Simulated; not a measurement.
# NaBa2ReO6, PBE: a self-consistent calculation at fixed positions

Program: an electronic-structure code (development build), plane waves with its own PAW datasets. The cell is strained, with displaced atoms. It was generated, and needn't be a real material.

## Input

Lengths are in Å, energies in eV and positions fractional. Keys for the starting density, mixing and convergence are left out.

```yaml
crystal:
  lattice:
    - [-0.005799, 4.116654, 4.122693]
    - [4.108729, 0.002143, 4.114751]
    - [4.100689, 4.100672, 0.010183]
  atoms:
    - { symbol: Na, position: [0.510421, 0.492299, 0.495518] }
    - { symbol: Ba, position: [0.257966, 0.248625, 0.242568] }
    - { symbol: Ba, position: [0.752332, 0.753417, 0.743478] }
    - { symbol: Re, position: [0.99716, 0.003475, 0.000207] }
    - { symbol: O, position: [0.781239, 0.22107, 0.221456] }
    - { symbol: O, position: [0.224575, 0.781001, 0.224453] }
    - { symbol: O, position: [0.223703, 0.771192, 0.784819] }
    - { symbol: O, position: [0.778412, 0.224702, 0.772116] }
    - { symbol: O, position: [0.218645, 0.22914, 0.779711] }
    - { symbol: O, position: [0.764405, 0.77386, 0.229736] }
kpoints:
  mp_grid: { grid: [4, 4, 4], shift: [0.5, 0.0, 0.0] }
magnetization:
  spin_polarized: false
scf:
  occupations: { method: fermi_dirac }
  lower_state_search: "off"
hamiltonian:
  pseudopotentials: { kind: paw }
  xc: pbe
basis:
  ecutwfc: 420
```

## Result

- Free energy: -27666.1889 eV per cell, -2766.6189 eV per atom (its zero depends on the PAW datasets)
- Energy extrapolated to zero smearing: -27666.1889 eV per cell
- Valence electrons: 80
- k-points at the start of the run: 32
- Spin: not polarised

Electrons near each atom are the smooth valence density's integral over a sphere (radii in Å: Na 1.40, Ba 1.40, Re 1.40, O 0.95). The spheres may overlap, only waves up to 11 Å⁻¹ are summed, and the values aren't ionic charges.

| Atom | Electrons |
|---|---|
| Na 1 | 8.69 |
| Ba 2 | 7.37 |
| Ba 3 | 7.37 |
| Re 4 | 15.53 |
| O 5 | 5.80 |
| O 6 | 5.76 |
| O 7 | 5.76 |
| O 8 | 5.78 |
| O 9 | 5.77 |
| O 10 | 5.73 |

Long-wave Fourier components of the smooth valence density, as its integral over the cell times exp(-iG·r), in electrons:

| h k l | d, Å | Re | Im |
|---|---|---|---|
| 1 0 0 | 4.757 | 8.54 | 0.74 |
| 1 1 1 | 4.748 | 8.21 | -0.14 |
| 0 1 0 | 4.745 | 8.72 | -0.57 |
| 0 0 1 | 4.732 | 8.89 | -0.33 |
| 1 1 0 | 4.114 | 17.9 | -0.39 |
| 0 1 1 | 4.108 | 18.2 | -0.61 |
| 1 0 1 | 4.107 | 18.0 | -0.37 |
| 2 1 1 | 2.913 | 12.6 | -1.04 |
| 1 -1 0 | 2.909 | 12.9 | 0.21 |
| 1 2 1 | 2.907 | 12.7 | -0.29 |
| 1 0 -1 | 2.906 | 12.9 | -1.89 |
| 0 1 -1 | 2.900 | 12.7 | 0.11 |
| 1 1 2 | 2.900 | 12.8 | 0.69 |
| 2 1 0 | 2.483 | -0.05 | 0.22 |

This state isn't known to be the ground state.
